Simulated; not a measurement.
# Li2Ti4O8, PBE +U: a self-consistent calculation at fixed positions

Program: an electronic-structure code (development build), plane waves with its own PAW datasets. The cell is a known structure type with other elements put in, at an estimated volume. It was generated, and needn't be a real material.

## Input

Lengths are in Å, energies in eV and positions fractional. Keys for the starting density, mixing and convergence are left out.

```yaml
crystal:
  lattice:
    - [0.0, 4.17335249, 4.17335249]
    - [4.17335249, 0.0, 4.17335249]
    - [4.17335249, 4.17335249, 0.0]
  atoms:
    - { symbol: Li, position: [0.125, 0.125, 0.125] }
    - { symbol: Li, position: [0.875, 0.875, 0.875] }
    - { symbol: Ti, position: [0.5, 0.5, 0.5], spin: 1.0 }
    - { symbol: Ti, position: [0.0, 0.5, 0.5], spin: 1.0 }
    - { symbol: Ti, position: [0.5, 0.5, 0.0], spin: 1.0 }
    - { symbol: Ti, position: [0.5, 0.0, 0.5], spin: 1.0 }
    - { symbol: O, position: [0.26122, 0.26122, 0.26122] }
    - { symbol: O, position: [0.28366, 0.73878, 0.73878] }
    - { symbol: O, position: [0.26122, 0.26122, 0.71634] }
    - { symbol: O, position: [0.73878, 0.28366, 0.73878] }
    - { symbol: O, position: [0.71634, 0.26122, 0.26122] }
    - { symbol: O, position: [0.73878, 0.73878, 0.73878] }
    - { symbol: O, position: [0.26122, 0.71634, 0.26122] }
    - { symbol: O, position: [0.73878, 0.73878, 0.28366] }
kpoints:
  mp_grid: { grid: [4, 4, 4], shift: [0.0, 0.0, 0.0] }
magnetization:
  spin_polarized: true
scf:
  occupations: { method: methfessel_paxton, width: 0.0138 }
hamiltonian:
  pseudopotentials: { kind: paw }
  xc: pbe
  hubbard:
    projectors: all-electron-ortho-atomic
    sites: [{ species: Ti, l: d, u: 4.07, j: 0.45 }]
basis:
  ecutwfc: 420
```

## Result

- Free energy: -14955.3481 eV per cell, -1068.2392 eV per atom (its zero depends on the PAW datasets)
- Energy extrapolated to zero smearing: -14955.3481 eV per cell
- Valence electrons: 102
- k-points at the start of the run: 36 (the crystal's symmetry wasn't imposed)
- Spin: collinear
- Total spin moment of the cell: about 2.0 μB

Electrons near each atom are the smooth valence density's integral over a sphere (radii in Å: Li 1.40, Ti 1.40, O 0.95). The spheres may overlap, only waves up to 11 Å⁻¹ are summed, and the values aren't ionic charges. The spin moments are the program's own, from other spheres that don't overlap.

| Atom | Electrons | Spin moment, μB |
|---|---|---|
| Li 1 | 3.54 | 0.00 |
| Li 2 | 3.54 | 0.00 |
| Ti 3 | 11.87 | 0.55 |
| Ti 4 | 11.76 | 0.16 |
| Ti 5 | 11.76 | 0.16 |
| Ti 6 | 11.87 | 0.57 |
| O 7 | 5.79 | -0.01 |
| O 8 | 5.80 | -0.01 |
| O 9 | 5.80 | -0.01 |
| O 10 | 5.79 | -0.02 |
| O 11 | 5.80 | -0.01 |
| O 12 | 5.79 | -0.01 |
| O 13 | 5.79 | -0.02 |
| O 14 | 5.80 | -0.01 |

Long-wave Fourier components of the smooth valence density, as its integral over the cell times exp(-iG·r), in electrons:

| h k l | d, Å | Re | Im |
|---|---|---|---|
| 0 0 1 | 4.819 | -20.2 | 0.00 |
| 0 1 0 | 4.819 | -20.0 | 0.00 |
| 1 0 0 | 4.819 | -20.2 | 0.00 |
| 1 1 1 | 4.819 | 20.0 | 0.00 |
| 0 1 1 | 4.173 | -0.03 | 0.00 |
| 1 0 1 | 4.173 | 0.25 | 0.00 |
| 1 1 0 | 4.173 | -0.03 | 0.00 |
| 0 1 -1 | 2.951 | 4.45 | 0.00 |
| 1 0 -1 | 2.951 | 4.64 | 0.00 |
| 1 1 2 | 2.951 | -4.43 | 0.00 |
| 1 -1 0 | 2.951 | 4.45 | 0.00 |
| 1 2 1 | 2.951 | -4.32 | 0.00 |
| 2 1 1 | 2.951 | -4.43 | 0.00 |
| 0 1 2 | 2.517 | -13.6 | 0.00 |

This state isn't known to be the ground state.
